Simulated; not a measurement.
# CrCaF6Ru4Nd2, a composed functional: a self-consistent calculation at fixed positions

Program: an electronic-structure code (development build), plane waves with its own PAW datasets. The cell is a stack of two films. It was generated, and needn't be a real material.

## Input

Lengths are in Å, energies in eV and positions fractional. Keys for the starting density, mixing and convergence are left out.

```yaml
crystal:
  lattice:
    - [5.509505, 0.073905, -0.018445]
    - [2.818755, 4.670673, 0.050438]
    - [-0.033191, 0.123967, 9.983949]
  atoms:
    - { symbol: Cr, position: [0.266327, 0.92182, 0.303203] }
    - { symbol: Ca, position: [0.902273, 0.614154, 0.062378] }
    - { symbol: F, position: [0.52985, 0.630879, 0.207271] }
    - { symbol: F, position: [0.231895, 0.236308, 0.19891] }
    - { symbol: F, position: [0.958028, 0.941499, 0.1958] }
    - { symbol: F, position: [0.961924, 0.22244, 0.417293] }
    - { symbol: F, position: [0.235149, 0.639884, 0.422326] }
    - { symbol: F, position: [0.535247, 0.935356, 0.420272] }
    - { symbol: Ru, position: [0.354288, 0.270978, 0.910241] }
    - { symbol: Ru, position: [0.211726, 0.099898, 0.685429] }
    - { symbol: Ru, position: [0.369899, 0.772684, 0.910445] }
    - { symbol: Ru, position: [0.863379, 0.26907, 0.915441] }
    - { symbol: Nd, position: [0.582827, 0.407701, 0.620925] }
    - { symbol: Nd, position: [0.867017, 0.781719, 0.741025] }
kpoints:
  mp_grid: { grid: [4, 4, 2], shift: [0.5, 0.0, 0.0] }
magnetization:
  spin_polarized: false
scf:
  occupations: { method: fermi_dirac }
  lower_state_search: "off"
hamiltonian:
  pseudopotentials: { kind: paw }
  xc: { exchange: { slater: 0.45, rpbe: 0.55 }, correlation: pbe }
basis:
  ecutwfc: 420
```

## Result

- Free energy: -47591.2298 eV per cell, -3399.3736 eV per atom (its zero depends on the PAW datasets)
- Energy extrapolated to zero smearing: -47590.4412 eV per cell
- Valence electrons: 158
- k-points at the start of the run: 16
- Spin: not polarised

Electrons near each atom are the smooth valence density's integral over a sphere (radii in Å: Cr 1.40, Ca 1.40, F 0.96, Ru 1.40, Nd 1.40). The spheres may overlap, only waves up to 11 Å⁻¹ are summed, and the values aren't ionic charges.

| Atom | Electrons |
|---|---|
| Cr 1 | 14.24 |
| Ca 2 | 8.70 |
| F 3 | 6.68 |
| F 4 | 6.66 |
| F 5 | 6.65 |
| F 6 | 6.63 |
| F 7 | 6.63 |
| F 8 | 6.62 |
| Ru 9 | 15.00 |
| Ru 10 | 14.91 |
| Ru 11 | 14.97 |
| Ru 12 | 15.05 |
| Nd 13 | 11.48 |
| Nd 14 | 11.58 |

Long-wave Fourier components of the smooth valence density, as its integral over the cell times exp(-iG·r), in electrons:

| h k l | d, Å | Re | Im |
|---|---|---|---|
| 0 0 1 | 9.981 | 15.3 | 13.9 |
| 0 0 2 | 4.991 | -10.5 | 21.7 |
| 1 1 0 | 4.792 | 6.64 | -29.0 |
| 1 0 0 | 4.678 | -0.81 | -23.9 |
| 0 1 0 | 4.631 | 12.1 | -4.09 |
| 1 1 1 | 4.332 | -11.9 | -2.88 |
| 1 1 -1 | 4.308 | -0.73 | 4.05 |
| 1 0 -1 | 4.267 | 10.9 | 5.62 |
| 0 1 1 | 4.242 | 5.69 | -8.38 |
| 1 0 1 | 4.205 | -3.45 | -0.49 |
| 0 1 -1 | 4.161 | -24.0 | 2.49 |
| 1 1 2 | 3.469 | 10.7 | 13.1 |
| 1 0 -2 | 3.446 | -18.7 | 16.5 |
| 1 1 -2 | 3.445 | -6.69 | -1.73 |

This state isn't known to be the ground state.
